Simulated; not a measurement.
# Ti4As2, PBE: a self-consistent calculation at fixed positions

Program: an electronic-structure code (development build), plane waves with its own PAW datasets. The cell is a known structure type with other elements put in, then strained and with its atoms displaced. It was generated, and needn't be a real material.

## Input

Lengths are in Å, energies in eV and positions fractional. Keys for the starting density, mixing and convergence are left out.

```yaml
crystal:
  lattice:
    - [3.726627, 0.052864, -0.146871]
    - [0.052864, 3.699462, 0.034747]
    - [-0.259362, 0.061361, 6.606268]
  atoms:
    - { symbol: Ti, position: [0.97543, 0.982138, 0.993262] }
    - { symbol: Ti, position: [0.515026, 0.485033, 0.009839] }
    - { symbol: Ti, position: [0.515456, 0.005424, 0.667344] }
    - { symbol: Ti, position: [0.991612, 0.504076, 0.329924] }
    - { symbol: As, position: [0.503042, 0.014827, 0.283347] }
    - { symbol: As, position: [0.047308, 0.495551, 0.715328] }
kpoints:
  mp_grid: { grid: [5, 5, 3], shift: [0.0, 0.5, 0.0] }
magnetization:
  spin_polarized: false
scf:
  occupations: { method: fermi_dirac }
  lower_state_search: "off"
hamiltonian:
  pseudopotentials: { kind: paw }
  xc: pbe
basis:
  ecutwfc: 420
```

## Result

- Free energy: -19714.7964 eV per cell, -3285.7994 eV per atom (its zero depends on the PAW datasets)
- Energy extrapolated to zero smearing: -19714.6978 eV per cell
- Valence electrons: 78
- k-points at the start of the run: 38
- Spin: not polarised

Electrons near each atom are the smooth valence density's integral over a sphere (radii in Å: Ti 1.40, As 1.40). The spheres may overlap, only waves up to 11 Å⁻¹ are summed, and the values aren't ionic charges.

| Atom | Electrons |
|---|---|
| Ti 1 | 11.41 |
| Ti 2 | 11.45 |
| Ti 3 | 11.09 |
| Ti 4 | 11.10 |
| As 5 | 14.59 |
| As 6 | 14.57 |

Long-wave Fourier components of the smooth valence density, as its integral over the cell times exp(-iG·r), in electrons:

| h k l | d, Å | Re | Im |
|---|---|---|---|
| 0 0 1 | 6.590 | 5.18 | -0.32 |
| 1 0 0 | 3.717 | -0.54 | 0.32 |
| 0 1 0 | 3.698 | -0.07 | -1.31 |
| 1 0 -1 | 3.353 | -2.94 | -5.53 |
| 0 0 2 | 3.295 | -11.8 | -0.62 |
| 0 1 1 | 3.253 | -0.39 | -5.78 |
| 0 1 -1 | 3.197 | 0.32 | 6.64 |
| 1 0 1 | 3.133 | 2.95 | 9.35 |
| 1 1 0 | 2.661 | -18.4 | 5.96 |
| 1 -1 0 | 2.583 | -17.7 | 1.18 |
| 1 0 -2 | 2.568 | 1.15 | -1.41 |
| 1 1 -1 | 2.504 | 24.2 | 0.40 |
| 0 1 2 | 2.485 | -0.06 | -0.71 |
| 1 -1 -1 | 2.464 | 25.9 | -1.69 |

This state isn't known to be the ground state.
